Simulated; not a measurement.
# Bi2Pd4O8Li2, r2SCAN: a self-consistent calculation at fixed positions

Program: an electronic-structure code (development build), plane waves with its own PAW datasets. The cell is strained, with displaced atoms. It was generated, and needn't be a real material.

## Input

Lengths are in Å, energies in eV and positions fractional. Keys for the starting density, mixing and convergence are left out.

```yaml
crystal:
  lattice:
    - [6.975482, -0.082889, 0.044904]
    - [-0.082889, 6.958533, 0.044997]
    - [0.028301, 0.02836, 4.421729]
  atoms:
    - { symbol: Bi, position: [0.257424, 0.246296, 0.50147] }
    - { symbol: Bi, position: [0.750272, 0.748671, 0.513083] }
    - { symbol: Pd, position: [0.997161, 0.002037, 0.026414] }
    - { symbol: Pd, position: [0.499044, 0.997752, 0.992149] }
    - { symbol: Pd, position: [0.502828, 0.49078, 0.995997] }
    - { symbol: Pd, position: [0.993692, 0.500255, 0.984904] }
    - { symbol: O, position: [0.25873, 0.990235, 0.250465] }
    - { symbol: O, position: [0.520116, 0.246318, 0.233009] }
    - { symbol: O, position: [0.253886, 0.520183, 0.250695] }
    - { symbol: O, position: [0.990093, 0.249902, 0.244066] }
    - { symbol: O, position: [0.759293, 0.009473, 0.78792] }
    - { symbol: O, position: [0.008518, 0.748736, 0.768048] }
    - { symbol: O, position: [0.741509, 0.491771, 0.778689] }
    - { symbol: O, position: [0.479074, 0.726746, 0.75113] }
    - { symbol: Li, position: [0.751572, 0.242411, 0.498988] }
    - { symbol: Li, position: [0.257217, 0.748778, 0.492977] }
kpoints:
  mp_grid: { grid: [3, 3, 4], shift: [0.0, 0.5, 0.5] }
magnetization:
  spin_polarized: false
scf:
  occupations: { method: fermi_dirac, width: 0.1417 }
  lower_state_search: "off"
hamiltonian:
  pseudopotentials: { kind: paw }
  xc: r2scan
basis:
  ecutwfc: 500
```

## Result

- Free energy: -57720.5130 eV per cell, -3607.5321 eV per atom (its zero depends on the PAW datasets)
- Energy extrapolated to zero smearing: -57720.4994 eV per cell
- Valence electrons: 156
- k-points at the start of the run: 18
- Spin: not polarised

Electrons near each atom are the smooth valence density's integral over a sphere (radii in Å: Bi 1.40, Pd 1.40, O 0.95, Li 1.40). The spheres may overlap, only waves up to 11 Å⁻¹ are summed, and the values aren't ionic charges.

| Atom | Electrons |
|---|---|
| Bi 1 | 12.90 |
| Bi 2 | 12.94 |
| Pd 3 | 17.53 |
| Pd 4 | 17.46 |
| Pd 5 | 17.78 |
| Pd 6 | 17.51 |
| O 7 | 5.73 |
| O 8 | 5.72 |
| O 9 | 5.66 |
| O 10 | 5.71 |
| O 11 | 5.73 |
| O 12 | 5.72 |
| O 13 | 5.79 |
| O 14 | 5.71 |
| Li 15 | 3.23 |
| Li 16 | 3.53 |

Long-wave Fourier components of the smooth valence density, as its integral over the cell times exp(-iG·r), in electrons:

| h k l | d, Å | Re | Im |
|---|---|---|---|
| 1 0 0 | 6.974 | -1.02 | 1.11 |
| 0 1 0 | 6.957 | -0.40 | -0.49 |
| 1 -1 0 | 4.985 | 15.3 | -1.70 |
| 1 1 0 | 4.867 | -13.0 | 0.13 |
| 0 0 1 | 4.421 | 35.2 | 0.65 |
| 1 0 1 | 3.756 | -18.0 | 1.52 |
| 0 1 1 | 3.754 | -18.8 | -5.09 |
| 1 0 -1 | 3.712 | 18.8 | 4.68 |
| 0 1 -1 | 3.709 | 18.6 | 3.13 |
| 2 0 0 | 3.487 | 28.8 | 3.25 |
| 0 2 0 | 3.478 | 28.9 | -1.72 |
| 1 -1 -1 | 3.308 | -13.7 | -0.26 |
| 1 -1 1 | 3.308 | -13.2 | -1.94 |
| 1 1 1 | 3.303 | 13.2 | -2.65 |

This state isn't known to be the ground state.
